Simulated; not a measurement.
# Co2Zn2K2, a composed functional: a self-consistent calculation at fixed positions

Program: an electronic-structure code (development build), plane waves with its own PAW datasets. The cell is a known structure type with other elements put in, at an estimated volume. It was generated, and needn't be a real material.

## Input

Lengths are in Å, energies in eV and positions fractional. Keys for the starting density, mixing and convergence are left out.

```yaml
crystal:
  lattice:
    - [1.957227, 3.390014, 0.0]
    - [-1.957227, 3.390014, 0.0]
    - [0.0, 0.0, 9.704786]
  atoms:
    - { symbol: Co, position: [0.3333, 0.3334, 0.25] }
    - { symbol: Co, position: [0.6666, 0.6667, 0.75] }
    - { symbol: Zn, position: [0.3333, 0.3334, 0.75] }
    - { symbol: Zn, position: [0.6666, 0.6667, 0.25] }
    - { symbol: K, position: [0.0, 0.0, 0.0] }
    - { symbol: K, position: [0.0, 0.0, 0.5] }
kpoints:
  mp_grid: { grid: [4, 4, 1], shift: [0, 0, 0] }
magnetization:
  spin_polarized: false
scf:
  occupations: { method: fermi_dirac, width: 0.0148 }
hamiltonian:
  pseudopotentials: { kind: paw }
  xc:
    exchange: pbe
    correlation: pbe
    exx: { coeff: 0.181, omega: 0.21 }
basis:
  ecutwfc: 420
```

## Result

The hybrid ran on the mesh above. Its free energy and density were then corrected to a 5×5×2 mesh, by adding the change that a PBE run showed between the two meshes.

- Free energy: -19957.7768 eV per cell, -3326.2961 eV per atom (its zero depends on the PAW datasets)
- Valence electrons: 76
- k-points at the start of the run: 7
- Spin: not polarised

Electrons near each atom are the smooth valence density's integral over a sphere (radii in Å: Co 1.39, Zn 1.40, K 1.40). The spheres may overlap, only waves up to 11 Å⁻¹ are summed, and the values aren't ionic charges.

| Atom | Electrons |
|---|---|
| Co 1 | 16.63 |
| Co 2 | 16.63 |
| Zn 3 | 11.53 |
| Zn 4 | 11.53 |
| K 5 | 7.91 |
| K 6 | 7.91 |

Long-wave Fourier components of the smooth valence density, as its integral over the cell times exp(-iG·r), in electrons:

| h k l | d, Å | Re | Im |
|---|---|---|---|
| 0 0 2 | 4.852 | -37.1 | 0.00 |
| 0 1 0 | 3.390 | -11.2 | 0.01 |
| 1 0 0 | 3.390 | -11.2 | -0.01 |
| 1 1 0 | 3.390 | -11.2 | 0.00 |
| 0 1 1 | 3.200 | -7.55 | 0.00 |
| 0 1 -1 | 3.200 | 7.55 | 0.00 |
| 1 0 1 | 3.200 | -7.55 | 0.00 |
| 1 0 -1 | 3.200 | 7.55 | 0.00 |
| 1 1 1 | 3.200 | 7.55 | 0.00 |
| 1 1 -1 | 3.200 | -7.55 | 0.00 |
| 0 1 2 | 2.779 | 29.6 | -0.01 |
| 0 1 -2 | 2.779 | 29.6 | -0.01 |
| 1 0 2 | 2.779 | 29.6 | 0.01 |
| 1 0 -2 | 2.779 | 29.6 | 0.01 |

This state isn't known to be the ground state.
